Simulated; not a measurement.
# Br6Pd2Cs2, r2SCANh: a self-consistent calculation at fixed positions

Program: an electronic-structure code (development build), plane waves with its own PAW datasets. The cell is a known structure type with other elements put in, at an estimated volume. It was generated, and needn't be a real material.

## Input

Lengths are in Å, energies in eV and positions fractional. Keys for the starting density, mixing and convergence are left out.

```yaml
crystal:
  lattice:
    - [7.408518, 0.0, 0.0]
    - [-3.704259, 6.415968, 0.0]
    - [0.0, 0.0, 6.093128]
  atoms:
    - { symbol: Br, position: [0.1611, 0.8389, 0.25] }
    - { symbol: Br, position: [0.3222, 0.1611, 0.75] }
    - { symbol: Br, position: [0.1611, 0.3222, 0.25] }
    - { symbol: Br, position: [0.8389, 0.1611, 0.75] }
    - { symbol: Br, position: [0.6778, 0.8389, 0.25] }
    - { symbol: Br, position: [0.8389, 0.6778, 0.75] }
    - { symbol: Pd, position: [0.0, 0.0, 0.0] }
    - { symbol: Pd, position: [0.0, 0.0, 0.5] }
    - { symbol: Cs, position: [0.3333, 0.6667, 0.75] }
    - { symbol: Cs, position: [0.6666, 0.3333, 0.25] }
kpoints:
  mp_grid: { grid: [2, 2, 2], shift: [0, 0, 0] }
magnetization:
  spin_polarized: false
scf:
  occupations: { method: gaussian, width: 0.0217 }
hamiltonian:
  pseudopotentials: { kind: paw }
  xc: r2scanh
basis:
  ecutwfc: 500
```

## Result

The hybrid ran on the mesh above. Its free energy and density were then corrected to a 3×3×3 mesh, by adding the change that an r2SCAN run showed between the two meshes.

- Free energy: -42108.0647 eV per cell, -4210.8065 eV per atom (its zero depends on the PAW datasets)
- Valence electrons: 96
- k-points at the start of the run: 6
- Spin: not polarised

Electrons near each atom are the smooth valence density's integral over a sphere (radii in Å: Br 1.40, Pd 1.40, Cs 1.40). The spheres may overlap, only waves up to 11 Å⁻¹ are summed, and the values aren't ionic charges.

| Atom | Electrons |
|---|---|
| Br 1 | 6.15 |
| Br 2 | 6.15 |
| Br 3 | 6.15 |
| Br 4 | 6.15 |
| Br 5 | 6.15 |
| Br 6 | 6.15 |
| Pd 7 | 17.30 |
| Pd 8 | 17.30 |
| Cs 9 | 6.69 |
| Cs 10 | 6.69 |

Long-wave Fourier components of the smooth valence density, as its integral over the cell times exp(-iG·r), in electrons:

| h k l | d, Å | Re | Im |
|---|---|---|---|
| 0 1 0 | 6.416 | 32.7 | 0.00 |
| 1 0 0 | 6.416 | 32.7 | 0.00 |
| 1 -1 0 | 6.416 | 32.7 | 0.00 |
| 0 1 1 | 4.418 | -1.52 | 0.00 |
| 0 1 -1 | 4.418 | 1.52 | 0.00 |
| 1 0 1 | 4.418 | 1.55 | 0.00 |
| 1 0 -1 | 4.418 | -1.55 | 0.00 |
| 1 -1 1 | 4.418 | -1.55 | 0.00 |
| 1 -1 -1 | 4.418 | 1.55 | 0.00 |
| 1 1 0 | 3.704 | 27.1 | 0.00 |
| 1 -2 0 | 3.704 | 27.1 | 0.00 |
| 2 -1 0 | 3.704 | 27.1 | 0.01 |
| 0 2 0 | 3.208 | 11.4 | 0.00 |
| 2 0 0 | 3.208 | 11.4 | 0.00 |

This state isn't known to be the ground state.
